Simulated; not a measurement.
# Nd4Sn2Zn10, PBE: a self-consistent calculation at fixed positions

Program: an electronic-structure code (development build), plane waves with its own PAW datasets. The cell matches entry 4335665 of the Crystallography Open Database, at 1.015 times its volume per atom.

## Input

Lengths are in Å, energies in eV and positions fractional. Keys for the starting density, mixing and convergence are left out.

```yaml
crystal:
  lattice:
    - [4.47165, 0.0, 0.0]
    - [2.235825, -8.296281, 0.0]
    - [0.0, 0.0, -9.111337]
  atoms:
    - { symbol: Nd, position: [0.79598, 0.40804, 0.75] }
    - { symbol: Nd, position: [0.20402, 0.59196, 0.25] }
    - { symbol: Nd, position: [0.0, 0.0, 0.0] }
    - { symbol: Nd, position: [0.0, 0.0, 0.5] }
    - { symbol: Sn, position: [0.44534, 0.10932, 0.75] }
    - { symbol: Sn, position: [0.55466, 0.89068, 0.25] }
    - { symbol: Zn, position: [0.18592, 0.62816, 0.89153] }
    - { symbol: Zn, position: [0.81408, 0.37184, 0.39153] }
    - { symbol: Zn, position: [0.81408, 0.37184, 0.10847] }
    - { symbol: Zn, position: [0.18592, 0.62816, 0.60847] }
    - { symbol: Zn, position: [0.34439, 0.31122, 0.98261] }
    - { symbol: Zn, position: [0.65561, 0.68878, 0.48261] }
    - { symbol: Zn, position: [0.65561, 0.68878, 0.01739] }
    - { symbol: Zn, position: [0.34439, 0.31122, 0.51739] }
    - { symbol: Zn, position: [0.60514, 0.78972, 0.75] }
    - { symbol: Zn, position: [0.39486, 0.21028, 0.25] }
kpoints:
  mp_grid: { grid: [4, 2, 2], shift: [0.5, 0.0, 0.5] }
magnetization:
  spin_polarized: false
scf:
  occupations: { method: fermi_dirac }
  lower_state_search: "off"
hamiltonian:
  pseudopotentials: { kind: paw }
  xc: pbe
basis:
  ecutwfc: 420
```

## Result

- Free energy: -74563.1105 eV per cell, -4660.1944 eV per atom (its zero depends on the PAW datasets)
- Energy extrapolated to zero smearing: -74561.8107 eV per cell
- Valence electrons: 204
- k-points at the start of the run: 4
- Spin: not polarised

Electrons near each atom are the smooth valence density's integral over a sphere (radii in Å: Nd 1.40, Sn 1.40, Zn 1.40). The spheres may overlap, only waves up to 11 Å⁻¹ are summed, and the values aren't ionic charges.

| Atom | Electrons |
|---|---|
| Nd 1 | 11.57 |
| Nd 2 | 11.57 |
| Nd 3 | 11.45 |
| Nd 4 | 11.45 |
| Sn 5 | 12.43 |
| Sn 6 | 12.43 |
| Zn 7 | 11.34 |
| Zn 8 | 11.34 |
| Zn 9 | 11.34 |
| Zn 10 | 11.34 |
| Zn 11 | 11.37 |
| Zn 12 | 11.37 |
| Zn 13 | 11.37 |
| Zn 14 | 11.37 |
| Zn 15 | 11.23 |
| Zn 16 | 11.23 |

Long-wave Fourier components of the smooth valence density, as its integral over the cell times exp(-iG·r), in electrons:

| h k l | d, Å | Re | Im |
|---|---|---|---|
| 0 1 0 | 8.296 | -19.0 | 0.00 |
| 0 1 1 | 6.134 | -8.68 | 0.00 |
| 0 1 -1 | 6.134 | 8.68 | 0.00 |
| 0 0 2 | 4.556 | 5.95 | 0.00 |
| 1 0 0 | 4.318 | -18.2 | 0.00 |
| 1 1 0 | 4.318 | -18.2 | 0.00 |
| 0 2 0 | 4.148 | -17.5 | 0.00 |
| 0 1 2 | 3.993 | -7.84 | 0.00 |
| 0 1 -2 | 3.993 | -7.84 | 0.00 |
| 1 0 1 | 3.902 | 4.16 | 0.00 |
| 1 0 -1 | 3.902 | -4.16 | 0.00 |
| 1 1 1 | 3.902 | -4.16 | 0.00 |
| 1 1 -1 | 3.902 | 4.16 | 0.00 |
| 0 2 1 | 3.775 | 15.8 | 0.00 |

This state isn't known to be the ground state.
